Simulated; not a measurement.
# RbZn4As3, PBE: a self-consistent calculation at fixed positions

Program: an electronic-structure code (development build), plane waves with its own PAW datasets. The cell is strained, with displaced atoms. It was generated, and needn't be a real material.

## Input

Lengths are in Å, energies in eV and positions fractional. Keys for the starting density, mixing and convergence are left out.

```yaml
crystal:
  lattice:
    - [4.155524, 0.008072, 0.082719]
    - [0.008072, 4.187725, -0.061193]
    - [0.20534, -0.151903, 10.299768]
  atoms:
    - { symbol: Rb, position: [0.003803, 0.016307, 0.482161] }
    - { symbol: Zn, position: [0.062231, 0.529635, 0.120415] }
    - { symbol: Zn, position: [0.548423, 0.939885, 0.186724] }
    - { symbol: Zn, position: [0.143645, 0.514226, 0.813242] }
    - { symbol: Zn, position: [0.497984, 0.089021, 0.807967] }
    - { symbol: As, position: [0.509639, 0.520534, 0.312926] }
    - { symbol: As, position: [0.595861, 0.511808, 0.697757] }
    - { symbol: As, position: [0.104772, 0.118305, 0.009397] }
kpoints:
  mp_grid: { grid: [4, 4, 2], shift: [0.0, 0.0, 0.5] }
magnetization:
  spin_polarized: false
scf:
  occupations: { method: fermi_dirac }
  lower_state_search: "off"
hamiltonian:
  pseudopotentials: { kind: paw }
  xc: pbe
basis:
  ecutwfc: 420
```

## Result

- Free energy: -31110.9195 eV per cell, -3888.8649 eV per atom (its zero depends on the PAW datasets)
- Energy extrapolated to zero smearing: -31110.9013 eV per cell
- Valence electrons: 102
- k-points at the start of the run: 16
- Spin: not polarised

Electrons near each atom are the smooth valence density's integral over a sphere (radii in Å: Rb 1.40, Zn 1.40, As 1.40). The spheres may overlap, only waves up to 11 Å⁻¹ are summed, and the values aren't ionic charges.

| Atom | Electrons |
|---|---|
| Rb 1 | 7.48 |
| Zn 2 | 11.54 |
| Zn 3 | 11.30 |
| Zn 4 | 11.50 |
| Zn 5 | 11.53 |
| As 6 | 14.12 |
| As 7 | 14.45 |
| As 8 | 14.39 |

Long-wave Fourier components of the smooth valence density, as its integral over the cell times exp(-iG·r), in electrons:

| h k l | d, Å | Re | Im |
|---|---|---|---|
| 0 0 1 | 10.290 | 17.4 | 1.37 |
| 0 0 2 | 5.145 | -21.8 | -2.17 |
| 0 1 0 | 4.186 | -11.4 | -5.21 |
| 1 0 0 | 4.153 | -10.7 | -8.45 |
| 0 1 -1 | 3.918 | -1.15 | -2.73 |
| 1 0 1 | 3.906 | 14.2 | -14.5 |
| 0 1 1 | 3.838 | 15.6 | -11.4 |
| 1 0 -1 | 3.799 | 12.0 | -13.1 |
| 0 0 3 | 3.430 | -4.93 | -16.5 |
| 1 0 2 | 3.297 | 42.6 | -15.2 |
| 0 1 -2 | 3.295 | 17.4 | -9.11 |
| 0 1 2 | 3.201 | 27.3 | -7.72 |
| 1 0 -2 | 3.170 | 29.8 | -2.57 |
| 1 1 0 | 2.955 | -3.62 | -3.30 |

This state isn't known to be the ground state.
